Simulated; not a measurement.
# Si2Li2Ga2, r2SCAN: a self-consistent calculation at fixed positions

Program: an electronic-structure code (development build), plane waves with its own PAW datasets. The cell is strained, with displaced atoms. It was generated, and needn't be a real material. It carries a charge of +1 e.

## Input

Lengths are in Å, energies in eV and positions fractional. Keys for the starting density, mixing and convergence are left out.

```yaml
crystal:
  lattice:
    - [-2.956782, 6.049951, 3.100609]
    - [3.012081, -0.012058, 3.180023]
    - [3.030375, 3.076948, -0.030351]
  atoms:
    - { symbol: Si, position: [0.239444, 0.718534, 0.509565], spin: 0.1667 }
    - { symbol: Si, position: [0.742516, 0.277621, 0.524011], spin: 0.1667 }
    - { symbol: Li, position: [0.990663, 0.94392, 0.030196], spin: 0.1667 }
    - { symbol: Li, position: [0.483328, 0.492014, 0.00043], spin: 0.1667 }
    - { symbol: Ga, position: [0.122348, 0.421918, 0.252047], spin: 0.1667 }
    - { symbol: Ga, position: [0.616865, 0.87259, 0.257797], spin: 0.1667 }
kpoints:
  mp_grid: { grid: [3, 5, 5], shift: [0.0, 0.0, 0.0] }
magnetization:
  spin_polarized: true
scf:
  occupations: { method: fermi_dirac, width: 0.0523 }
hamiltonian:
  pseudopotentials: { kind: paw }
  xc: r2scan
basis:
  ecutwfc: 500
total_charge: 1.0
```

## Result

- Free energy: -9274.3296 eV per cell, -1545.7216 eV per atom (its zero depends on the PAW datasets)
- Energy extrapolated to zero smearing: -9274.3215 eV per cell
- Valence electrons: 39
- k-points at the start of the run: 38
- Spin: collinear, with every site's spin moment under 0.01 μB

Electrons near each atom are the smooth valence density's integral over a sphere (radii in Å: Si 1.40, Li 1.40, Ga 1.40). The spheres may overlap, only waves up to 11 Å⁻¹ are summed, and the values aren't ionic charges.

| Atom | Electrons |
|---|---|
| Si 1 | 2.98 |
| Si 2 | 2.92 |
| Li 3 | 2.61 |
| Li 4 | 2.61 |
| Ga 5 | 11.99 |
| Ga 6 | 11.91 |

Long-wave Fourier components of the smooth valence density, as the integral over the cell of the density times exp(-iG·r), in electrons:

| h k l | d, Å | Re | Im |
|---|---|---|---|
| 1 0 0 | 7.009 | -0.21 | -0.42 |
| 0 1 0 | 3.817 | -2.68 | 3.14 |
| 1 0 1 | 3.727 | -0.18 | -0.49 |
| 0 1 1 | 3.660 | 2.95 | 1.74 |
| 0 0 1 | 3.593 | 0.19 | -19.9 |
| 1 -1 0 | 3.563 | -2.59 | 18.6 |
| 1 1 1 | 3.548 | 3.57 | 20.2 |
| 2 0 0 | 3.504 | 2.22 | -19.2 |
| 1 1 0 | 3.175 | -12.5 | 3.19 |
| 2 0 1 | 3.053 | -12.6 | -0.42 |
| 1 -1 -1 | 3.007 | -12.1 | -3.49 |
| 1 0 -1 | 2.844 | 0.50 | -0.13 |
| 2 1 1 | 2.829 | 1.46 | -2.30 |
| 2 -1 0 | 2.778 | -1.53 | 0.51 |

This state isn't known to be the ground state.
